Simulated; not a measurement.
# Bi2Ag2K4, r2SCAN: a self-consistent calculation at fixed positions

Program: an electronic-structure code (development build), plane waves with its own PAW datasets. The cell is disordered. It was generated, and needn't be a real material.

## Input

Lengths are in Å, energies in eV and positions fractional. Keys for the starting density, mixing and convergence are left out.

```yaml
crystal:
  lattice:
    - [6.314706, -0.286052, -0.623226]
    - [-0.322988, 7.309067, 1.057748]
    - [-0.313419, 0.26091, 6.741819]
  atoms:
    - { symbol: Bi, position: [0.993639, 0.849615, 0.2534] }
    - { symbol: Bi, position: [0.473921, 0.914761, 0.081348] }
    - { symbol: Ag, position: [0.666698, 0.303847, 0.867056] }
    - { symbol: Ag, position: [0.204928, 0.248337, 0.947209] }
    - { symbol: K, position: [0.351446, 0.64724, 0.654012] }
    - { symbol: K, position: [0.860868, 0.946415, 0.720153] }
    - { symbol: K, position: [0.868543, 0.393533, 0.332584] }
    - { symbol: K, position: [0.359569, 0.149489, 0.456246] }
kpoints:
  mp_grid: { grid: [3, 3, 3], shift: [0.0, 0.5, 0.0] }
magnetization:
  spin_polarized: false
scf:
  occupations: { method: methfessel_paxton, width: 0.0211 }
  lower_state_search: "off"
hamiltonian:
  pseudopotentials: { kind: paw }
  xc: r2scan
basis:
  ecutwfc: 500
```

## Result

- Free energy: -46199.8834 eV per cell, -5774.9854 eV per atom (its zero depends on the PAW datasets)
- Energy extrapolated to zero smearing: -46199.8834 eV per cell
- Valence electrons: 104
- k-points at the start of the run: 14
- Spin: not polarised

Electrons near each atom are the smooth valence density's integral over a sphere (radii in Å: Bi 1.40, Ag 1.40, K 1.40). The spheres may overlap, only waves up to 11 Å⁻¹ are summed, and the values aren't ionic charges.

| Atom | Electrons |
|---|---|
| Bi 1 | 12.88 |
| Bi 2 | 12.79 |
| Ag 3 | 17.93 |
| Ag 4 | 17.92 |
| K 5 | 7.84 |
| K 6 | 7.84 |
| K 7 | 7.83 |
| K 8 | 7.86 |

Long-wave Fourier components of the smooth valence density, as the integral over the cell of the density times exp(-iG·r), in electrons:

| h k l | d, Å | Re | Im |
|---|---|---|---|
| 0 1 0 | 7.245 | 14.8 | -18.9 |
| 0 0 1 | 6.584 | 22.4 | 4.29 |
| 1 0 0 | 6.265 | -2.72 | -3.72 |
| 0 1 1 | 5.349 | 22.8 | -26.6 |
| 1 -1 0 | 4.932 | 0.21 | -10.6 |
| 1 0 -1 | 4.865 | -4.54 | 10.3 |
| 1 1 0 | 4.567 | -0.06 | 0.52 |
| 0 1 -1 | 4.505 | -11.9 | -7.54 |
| 1 -1 -1 | 4.440 | 10.4 | -2.43 |
| 1 0 1 | 4.270 | -10.8 | -13.8 |
| 1 1 1 | 3.776 | -14.2 | 7.02 |
| 1 1 -1 | 3.730 | -2.00 | -19.4 |
| 0 2 0 | 3.623 | -21.3 | 24.0 |
| 1 -1 1 | 3.589 | -8.32 | 5.94 |

This state isn't known to be the ground state.
